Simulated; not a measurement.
# Ho4Cu4As8, PBE: a self-consistent calculation at fixed positions

Program: an electronic-structure code (development build), plane waves with its own PAW datasets. The cell is strained, with displaced atoms. It was generated, and needn't be a real material.

## Input

Lengths are in Å, energies in eV and positions fractional. Keys for the starting density, mixing and convergence are left out.

```yaml
crystal:
  lattice:
    - [7.94141, -0.010257, -0.043164]
    - [-0.005128, 3.914624, -0.023607]
    - [3.916002, -0.064965, 10.058915]
  atoms:
    - { symbol: Ho, position: [0.005796, 0.266492, 0.23399] }
    - { symbol: Ho, position: [0.516551, 0.269753, 0.239945] }
    - { symbol: Ho, position: [0.485804, 0.756737, 0.76168] }
    - { symbol: Ho, position: [0.978351, 0.761978, 0.766104] }
    - { symbol: Cu, position: [0.123495, 0.249767, 0.510432] }
    - { symbol: Cu, position: [0.600946, 0.267188, 0.505231] }
    - { symbol: Cu, position: [0.359866, 0.777179, 0.493256] }
    - { symbol: Cu, position: [0.887136, 0.752045, 0.487837] }
    - { symbol: As, position: [0.368647, 0.264428, 0.00306] }
    - { symbol: As, position: [0.87233, 0.306513, 0.010085] }
    - { symbol: As, position: [0.126677, 0.763095, 0.007406] }
    - { symbol: As, position: [0.607777, 0.740812, 0.993825] }
    - { symbol: As, position: [0.196378, 0.738906, 0.348443] }
    - { symbol: As, position: [0.658935, 0.755698, 0.348609] }
    - { symbol: As, position: [0.29449, 0.277734, 0.660957] }
    - { symbol: As, position: [0.78227, 0.24501, 0.681033] }
kpoints:
  mp_grid: { grid: [3, 5, 2], shift: [0.0, 0.0, 0.5] }
magnetization:
  spin_polarized: false
scf:
  occupations: { method: fermi_dirac }
  lower_state_search: "off"
hamiltonian:
  pseudopotentials: { kind: paw }
  xc: pbe
basis:
  ecutwfc: 420
```

## Result

- Free energy: -110628.7679 eV per cell, -6914.2980 eV per atom (its zero depends on the PAW datasets)
- Energy extrapolated to zero smearing: -110627.4351 eV per cell
- Valence electrons: 280
- k-points at the start of the run: 15
- Spin: not polarised

Electrons near each atom are the smooth valence density's integral over a sphere (radii in Å: Ho 1.40, Cu 1.40, As 1.40). The spheres may overlap, only waves up to 11 Å⁻¹ are summed, and the values aren't ionic charges.

| Atom | Electrons |
|---|---|
| Ho 1 | 18.94 |
| Ho 2 | 19.03 |
| Ho 3 | 18.97 |
| Ho 4 | 18.95 |
| Cu 5 | 18.62 |
| Cu 6 | 18.58 |
| Cu 7 | 18.81 |
| Cu 8 | 18.45 |
| As 9 | 13.99 |
| As 10 | 13.96 |
| As 11 | 13.99 |
| As 12 | 13.97 |
| As 13 | 14.28 |
| As 14 | 14.31 |
| As 15 | 14.24 |
| As 16 | 14.12 |

Long-wave Fourier components of the smooth valence density, as its integral over the cell times exp(-iG·r), in electrons:

| h k l | d, Å | Re | Im |
|---|---|---|---|
| 0 0 1 | 10.079 | -40.0 | 0.14 |
| 1 0 0 | 7.416 | -4.31 | -4.52 |
| 1 0 1 | 7.361 | 1.03 | 5.06 |
| 1 0 -1 | 5.157 | 3.50 | 4.76 |
| 1 0 2 | 5.102 | -1.92 | -13.3 |
| 0 0 2 | 5.040 | 27.6 | 1.69 |
| 2 0 1 | 3.970 | -11.8 | -1.50 |
| 0 1 0 | 3.914 | -7.41 | 0.86 |
| 2 0 0 | 3.708 | 31.9 | -3.94 |
| 2 0 2 | 3.681 | -20.1 | 2.17 |
| 0 1 -1 | 3.664 | 15.0 | -5.67 |
| 0 1 1 | 3.634 | -24.6 | 2.82 |
| 1 0 -2 | 3.611 | 2.90 | -5.22 |
| 1 0 3 | 3.579 | -2.37 | -3.17 |

This state isn't known to be the ground state.
